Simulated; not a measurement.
# Sc4As4Ni2P, PBE: a self-consistent calculation at fixed positions

Program: an electronic-structure code (development build), plane waves with its own PAW datasets. The cell is a crystal's, with a point defect. It was generated, and needn't be a real material.

## Input

Lengths are in Å, energies in eV and positions fractional. Keys for the starting density, mixing and convergence are left out.

```yaml
crystal:
  lattice:
    - [6.110191, -0.015817, -0.008437]
    - [3.071695, -6.539295, -0.0863]
    - [0.007337, -0.068014, -5.260568]
  atoms:
    - { symbol: Sc, position: [0.404698, 0.182008, 0.747104] }
    - { symbol: Sc, position: [0.595095, 0.81682, 0.25886] }
    - { symbol: Sc, position: [0.792419, 0.414433, 0.752333] }
    - { symbol: Sc, position: [0.211563, 0.579819, 0.244854] }
    - { symbol: As, position: [0.279285, 0.800602, 0.760023] }
    - { symbol: As, position: [0.720094, 0.19903, 0.24683] }
    - { symbol: As, position: [0.070807, 0.208736, 0.252983] }
    - { symbol: As, position: [0.926438, 0.790206, 0.746801] }
    - { symbol: Ni, position: [0.000689, 0.996421, 0.998347], spin: 2.0 }
    - { symbol: Ni, position: [0.000165, 0.006399, 0.497787], spin: 2.0 }
    - { symbol: P, position: [0.653539, 0.764385, 0.734829] }
kpoints:
  mp_grid: { grid: [3, 3, 4], shift: [0.5, 0.0, 0.5] }
magnetization:
  spin_polarized: true
scf:
  occupations: { method: gaussian, width: 0.215 }
hamiltonian:
  pseudopotentials: { kind: paw }
  xc: pbe
basis:
  ecutwfc: 420
```

## Result

- Free energy: -40398.5711 eV per cell, -3672.5974 eV per atom (its zero depends on the PAW datasets)
- Energy extrapolated to zero smearing: -40398.4860 eV per cell
- Valence electrons: 145
- k-points at the start of the run: 18
- Spin: collinear, with every site's spin moment under 0.01 μB

Electrons near each atom are the smooth valence density's integral over a sphere (radii in Å: Sc 1.40, As 1.40, Ni 1.38, P 1.39). The spheres may overlap, only waves up to 11 Å⁻¹ are summed, and the values aren't ionic charges.

| Atom | Electrons |
|---|---|
| Sc 1 | 9.36 |
| Sc 2 | 9.47 |
| Sc 3 | 9.59 |
| Sc 4 | 9.33 |
| As 5 | 14.93 |
| As 6 | 14.72 |
| As 7 | 14.68 |
| As 8 | 15.44 |
| Ni 9 | 18.58 |
| Ni 10 | 18.71 |
| P 11 | 6.45 |

Long-wave Fourier components of the smooth valence density, as its integral over the cell times exp(-iG·r), in electrons:

| h k l | d, Å | Re | Im |
|---|---|---|---|
| 0 1 0 | 6.530 | 40.8 | 3.51 |
| 1 1 0 | 5.545 | 36.8 | -2.35 |
| 1 0 0 | 5.524 | 39.1 | 3.19 |
| 0 0 1 | 5.259 | -0.03 | 3.55 |
| 0 1 1 | 4.148 | -26.9 | 1.19 |
| 0 1 -1 | 4.046 | 25.9 | 0.70 |
| 1 1 1 | 3.841 | -1.63 | -1.59 |
| 1 0 -1 | 3.825 | -4.00 | 0.39 |
| 1 0 1 | 3.793 | 4.29 | -2.50 |
| 1 1 -1 | 3.791 | 5.16 | 3.66 |
| 1 2 0 | 3.554 | 16.1 | -3.32 |
| 1 -1 0 | 3.537 | 16.2 | 2.07 |
| 0 2 0 | 3.265 | -11.3 | -0.14 |
| 2 1 0 | 3.055 | 29.4 | -1.62 |

This state isn't known to be the ground state.
